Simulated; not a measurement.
# K2ClC2O6, LDA: a self-consistent calculation at fixed positions

Program: an electronic-structure code (development build), plane waves with its own PAW datasets. The cell is a known structure type with other elements put in, at an estimated volume, with no exact symmetry. It was generated, and needn't be a real material.

## Input

Lengths are in Å, energies in eV and positions fractional. Keys for the starting density, mixing and convergence are left out.

```yaml
crystal:
  lattice:
    - [2.74515452, 4.8330251, -0.05858133]
    - [-2.75483907, 4.83861609, -0.02633097]
    - [-0.03303573, -3.27900188, 6.19833568]
  atoms:
    - { symbol: K, position: [0.210651, 0.20623, 0.626316] }
    - { symbol: K, position: [0.793401, 0.789659, 0.370507] }
    - { symbol: Cl, position: [0.006478, 0.992883, 0.998875] }
    - { symbol: C, position: [0.58351, 0.590204, 0.76197] }
    - { symbol: C, position: [0.416296, 0.407681, 0.235494] }
    - { symbol: O, position: [0.723903, 0.317396, 0.766346] }
    - { symbol: O, position: [0.720768, 0.729146, 0.760278] }
    - { symbol: O, position: [0.306539, 0.725338, 0.763961] }
    - { symbol: O, position: [0.271604, 0.694072, 0.238097] }
    - { symbol: O, position: [0.693809, 0.272953, 0.238398] }
    - { symbol: O, position: [0.273669, 0.276661, 0.239615] }
kpoints:
  mp_grid: { grid: [4, 4, 3], shift: [0.5, 0.0, 0.5] }
magnetization:
  spin_polarized: false
scf:
  occupations: { method: fermi_dirac }
  lower_state_search: "off"
hamiltonian:
  pseudopotentials: { kind: paw }
  xc: lda
basis:
  ecutwfc: 420
```

## Result

- Free energy: -7849.6875 eV per cell, -713.6080 eV per atom (its zero depends on the PAW datasets)
- Energy extrapolated to zero smearing: -7849.5928 eV per cell
- Valence electrons: 69
- k-points at the start of the run: 24
- Spin: not polarised

Electrons near each atom are the smooth valence density's integral over a sphere (radii in Å: K 1.40, Cl 1.28, C 1.06, O 0.95). The spheres may overlap, only waves up to 11 Å⁻¹ are summed, and the values aren't ionic charges.

| Atom | Electrons |
|---|---|
| K 1 | 7.82 |
| K 2 | 7.82 |
| Cl 3 | 5.80 |
| C 4 | 5.50 |
| C 5 | 5.35 |
| O 6 | 5.79 |
| O 7 | 5.75 |
| O 8 | 5.77 |
| O 9 | 5.71 |
| O 10 | 5.78 |
| O 11 | 5.75 |

Long-wave Fourier components of the smooth valence density, as its integral over the cell times exp(-iG·r), in electrons:

| h k l | d, Å | Re | Im |
|---|---|---|---|
| 0 0 1 | 6.169 | -1.46 | -0.08 |
| 1 1 -1 | 4.699 | -3.36 | -0.04 |
| 0 1 0 | 4.634 | -3.43 | 0.40 |
| 1 0 0 | 4.604 | -3.45 | -0.28 |
| 1 0 -1 | 4.277 | 6.09 | 0.42 |
| 1 1 0 | 4.255 | 6.50 | -0.14 |
| 0 1 -1 | 4.248 | 6.42 | 0.29 |
| 1 1 -2 | 3.373 | -3.26 | -0.39 |
| 0 1 1 | 3.329 | -3.62 | 0.04 |
| 1 0 1 | 3.292 | -3.24 | -0.40 |
| 0 0 2 | 3.084 | -27.9 | 0.35 |
| 1 0 -2 | 2.953 | 23.4 | -0.37 |
| 0 1 -2 | 2.926 | 23.0 | 0.00 |
| 1 1 1 | 2.914 | 23.5 | 0.09 |

This state isn't known to be the ground state.
